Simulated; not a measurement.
# Te6Rb2Hf2Au2, r2SCAN: a self-consistent calculation at fixed positions

Program: an electronic-structure code (development build), plane waves with its own PAW datasets. The cell is a known structure type with other elements put in, at an estimated volume, with no exact symmetry. It was generated, and needn't be a real material.

## Input

Lengths are in Å, energies in eV and positions fractional. Keys for the starting density, mixing and convergence are left out.

```yaml
crystal:
  lattice:
    - [8.952995, 0.05318614, -0.10442204]
    - [0.02492649, 4.15810201, -0.1260353]
    - [-4.07832728, -0.32587494, 9.71622909]
  atoms:
    - { symbol: Te, position: [0.101793, 0.781613, 0.863992] }
    - { symbol: Te, position: [0.907964, 0.245554, 0.143228] }
    - { symbol: Rb, position: [0.73681, 0.252971, 0.709017] }
    - { symbol: Rb, position: [0.259423, 0.738344, 0.272878] }
    - { symbol: Te, position: [0.452976, 0.261169, 0.139737] }
    - { symbol: Te, position: [0.556135, 0.756753, 0.878341] }
    - { symbol: Hf, position: [0.689822, 0.745474, 0.160022] }
    - { symbol: Hf, position: [0.305453, 0.270229, 0.838345] }
    - { symbol: Te, position: [0.736209, 0.728049, 0.427517] }
    - { symbol: Te, position: [0.265147, 0.258815, 0.56472] }
    - { symbol: Au, position: [0.073397, 0.771144, 0.607924] }
    - { symbol: Au, position: [0.925723, 0.266949, 0.400152] }
kpoints:
  mp_grid: { grid: [3, 4, 2], shift: [0.0, 0.0, 0.5] }
magnetization:
  spin_polarized: false
scf:
  occupations: { method: fermi_dirac }
  lower_state_search: "off"
hamiltonian:
  pseudopotentials: { kind: paw }
  xc: r2scan
basis:
  ecutwfc: 500
```

## Result

- Free energy: -106327.7654 eV per cell, -8860.6471 eV per atom (its zero depends on the PAW datasets)
- Energy extrapolated to zero smearing: -106327.7412 eV per cell
- Valence electrons: 204
- k-points at the start of the run: 12
- Spin: not polarised

Electrons near each atom are the smooth valence density's integral over a sphere (radii in Å: Te 1.40, Rb 1.40, Hf 1.40, Au 1.40). The spheres may overlap, only waves up to 11 Å⁻¹ are summed, and the values aren't ionic charges.

| Atom | Electrons |
|---|---|
| Te 1 | 14.29 |
| Te 2 | 14.26 |
| Rb 3 | 7.47 |
| Rb 4 | 7.49 |
| Te 5 | 14.31 |
| Te 6 | 14.32 |
| Hf 7 | 23.92 |
| Hf 8 | 23.85 |
| Te 9 | 14.29 |
| Te 10 | 14.22 |
| Au 11 | 17.94 |
| Au 12 | 17.97 |

Long-wave Fourier components of the smooth valence density, as its integral over the cell times exp(-iG·r), in electrons:

| h k l | d, Å | Re | Im |
|---|---|---|---|
| 0 0 1 | 9.655 | 6.82 | -1.61 |
| 1 0 0 | 8.214 | 6.84 | -0.11 |
| 1 0 -1 | 8.028 | -86.1 | -2.19 |
| 1 0 1 | 5.301 | 15.3 | 0.87 |
| 1 0 -2 | 5.152 | -3.72 | 1.08 |
| 0 0 2 | 4.827 | -12.2 | -0.74 |
| 2 0 -1 | 4.474 | -7.24 | -1.06 |
| 0 1 0 | 4.152 | -3.27 | -0.19 |
| 2 0 0 | 4.107 | -20.6 | -2.43 |
| 2 0 -2 | 4.014 | 18.2 | 1.81 |
| 0 1 -1 | 3.902 | -0.97 | -0.68 |
| 1 1 -1 | 3.747 | 21.8 | -1.49 |
| 0 1 1 | 3.732 | 4.31 | 6.21 |
| 1 -1 0 | 3.725 | 34.2 | -0.26 |

This state isn't known to be the ground state.
